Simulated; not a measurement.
# La2Co2As2F2, PBE with spin-orbit coupling: a self-consistent calculation at fixed positions

Program: an electronic-structure code (development build), plane waves with its own PAW datasets. The cell is a known structure type with other elements put in, at an estimated volume. It was generated, and needn't be a real material.

## Input

Lengths are in Å, energies in eV and positions fractional. Keys for the starting density, mixing and convergence are left out.

```yaml
crystal:
  lattice:
    - [4.024239, 0.0, 0.0]
    - [0.0, 4.024239, 0.0]
    - [0.0, 0.0, 8.389448]
  atoms:
    - { symbol: La, position: [0.25, 0.25, 0.13964] }
    - { symbol: La, position: [0.75, 0.75, 0.86036] }
    - { symbol: Co, position: [0.75, 0.25, 0.5], spin: 3, spin_axis: [0.21312, -0.48837, -0.84622] }
    - { symbol: Co, position: [0.25, 0.75, 0.5], spin: 3, spin_axis: [0.21312, -0.48837, -0.84622] }
    - { symbol: As, position: [0.25, 0.25, 0.65602] }
    - { symbol: As, position: [0.75, 0.75, 0.34398] }
    - { symbol: F, position: [0.75, 0.25, 0.0] }
    - { symbol: F, position: [0.25, 0.75, 0.0] }
kpoints:
  mp_grid: { grid: [5, 5, 2], shift: [0.5, 0.5, 0.5] }
magnetization:
  noncollinear: true
  spin_orbit: true
scf:
  occupations: { method: fermi_dirac }
hamiltonian:
  pseudopotentials: { kind: paw_fr }
  xc: pbe
basis:
  ecutwfc: 420
```

## Result

- Free energy: -34100.2319 eV per cell, -4262.5290 eV per atom (its zero depends on the PAW datasets)
- Energy extrapolated to zero smearing: -34100.1398 eV per cell
- Valence electrons: 100
- k-points at the start of the run: 25
- Spin: spinor wavefunctions
- Total spin moment of the cell: about (0.5, -1.2, 0.0) μB

Electrons near each atom are the smooth valence density's integral over a sphere (radii in Å: La 1.40, Co 1.39, As 1.40, F 0.96). The spheres may overlap, only waves up to 11 Å⁻¹ are summed, and the values aren't ionic charges. The spin moments are the program's own, under a smooth weight round each atom that overlaps its neighbours', so an atom can show some of a neighbour's spin and they needn't add up to the total.

| Atom | Electrons | Spin moment (x, y, z), μB |
|---|---|---|
| La 1 | 8.35 | 0.00, -0.01, 0.00 |
| La 2 | 8.35 | 0.00, -0.01, 0.00 |
| Co 3 | 16.72 | 0.25, -0.56, 0.00 |
| Co 4 | 16.72 | 0.25, -0.56, 0.00 |
| As 5 | 14.30 | 0.00, -0.01, 0.00 |
| As 6 | 14.30 | 0.00, -0.01, 0.00 |
| F 7 | 6.83 | 0.00, 0.00, 0.00 |
| F 8 | 6.83 | 0.00, 0.00, 0.00 |

Long-wave Fourier components of the smooth valence density, as its integral over the cell times exp(-iG·r), in electrons:

| h k l | d, Å | Re | Im |
|---|---|---|---|
| 0 0 1 | 8.389 | -22.9 | 0.00 |
| 0 0 2 | 4.195 | 29.4 | 0.00 |
| 0 1 1 | 3.628 | 10.6 | 0.00 |
| 0 1 -1 | 3.628 | -10.6 | 0.00 |
| 1 0 1 | 3.628 | 10.6 | 0.00 |
| 1 0 -1 | 3.628 | -10.6 | 0.00 |
| 0 1 2 | 2.904 | -25.6 | 0.00 |
| 0 1 -2 | 2.904 | 25.6 | 0.00 |
| 1 0 2 | 2.904 | -25.6 | 0.00 |
| 1 0 -2 | 2.904 | 25.6 | 0.00 |
| 1 1 0 | 2.846 | 8.28 | 0.00 |
| 1 -1 0 | 2.846 | -8.28 | 0.00 |
| 0 0 3 | 2.796 | -1.23 | 0.00 |
| 1 1 1 | 2.695 | -7.48 | 0.00 |

This state isn't known to be the ground state.
